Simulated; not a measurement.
# Ba2Au2Al2, PBE: a self-consistent calculation at fixed positions

Program: an electronic-structure code (development build), plane waves with its own PAW datasets. The cell is a known structure type with other elements put in, then strained and with its atoms displaced. It was generated, and needn't be a real material.

## Input

Lengths are in Å, energies in eV and positions fractional. Keys for the starting density, mixing and convergence are left out.

```yaml
crystal:
  lattice:
    - [2.284625, 3.892745, -0.030917]
    - [-2.360683, 3.936658, -0.021288]
    - [-0.018883, -0.059108, 8.981329]
  atoms:
    - { symbol: Ba, position: [0.094699, 0.064167, 0.024473] }
    - { symbol: Ba, position: [0.995667, 0.055697, 0.466175] }
    - { symbol: Au, position: [0.360064, 0.302035, 0.2799] }
    - { symbol: Au, position: [0.766002, 0.597703, 0.719521] }
    - { symbol: Al, position: [0.340584, 0.332136, 0.768889] }
    - { symbol: Al, position: [0.695288, 0.637062, 0.222231] }
kpoints:
  mp_grid: { grid: [5, 5, 2], shift: [0.0, 0.0, 0.0] }
magnetization:
  spin_polarized: false
scf:
  occupations: { method: fermi_dirac }
  lower_state_search: "off"
hamiltonian:
  pseudopotentials: { kind: paw }
  xc: pbe
basis:
  ecutwfc: 420
```

## Result

- Free energy: -39273.9713 eV per cell, -6545.6619 eV per atom (its zero depends on the PAW datasets)
- Energy extrapolated to zero smearing: -39273.8984 eV per cell
- Valence electrons: 64
- k-points at the start of the run: 26
- Spin: not polarised

Electrons near each atom are the smooth valence density's integral over a sphere (radii in Å: Ba 1.40, Au 1.40, Al 1.40). The spheres may overlap, only waves up to 11 Å⁻¹ are summed, and the values aren't ionic charges.

| Atom | Electrons |
|---|---|
| Ba 1 | 7.47 |
| Ba 2 | 7.46 |
| Au 3 | 17.99 |
| Au 4 | 17.91 |
| Al 5 | 2.11 |
| Al 6 | 2.12 |

Long-wave Fourier components of the smooth valence density, as its integral over the cell times exp(-iG·r), in electrons:

| h k l | d, Å | Re | Im |
|---|---|---|---|
| 0 0 1 | 8.981 | -5.93 | -3.15 |
| 0 0 2 | 4.490 | -20.1 | 0.38 |
| 0 1 0 | 4.029 | -7.99 | -9.34 |
| 1 0 0 | 3.961 | 0.86 | 0.61 |
| 1 1 0 | 3.914 | -10.2 | -4.62 |
| 0 1 -1 | 3.680 | 22.2 | 8.83 |
| 0 1 1 | 3.671 | -16.8 | -7.38 |
| 1 0 -1 | 3.638 | 22.7 | -11.4 |
| 1 0 1 | 3.610 | -21.7 | 4.94 |
| 1 1 -1 | 3.606 | -17.7 | 0.35 |
| 1 1 1 | 3.571 | 19.8 | -5.54 |
| 0 1 -2 | 3.003 | 11.9 | -0.81 |
| 0 1 2 | 2.994 | 25.6 | 4.51 |
| 0 0 3 | 2.994 | 12.5 | -3.46 |

This state isn't known to be the ground state.
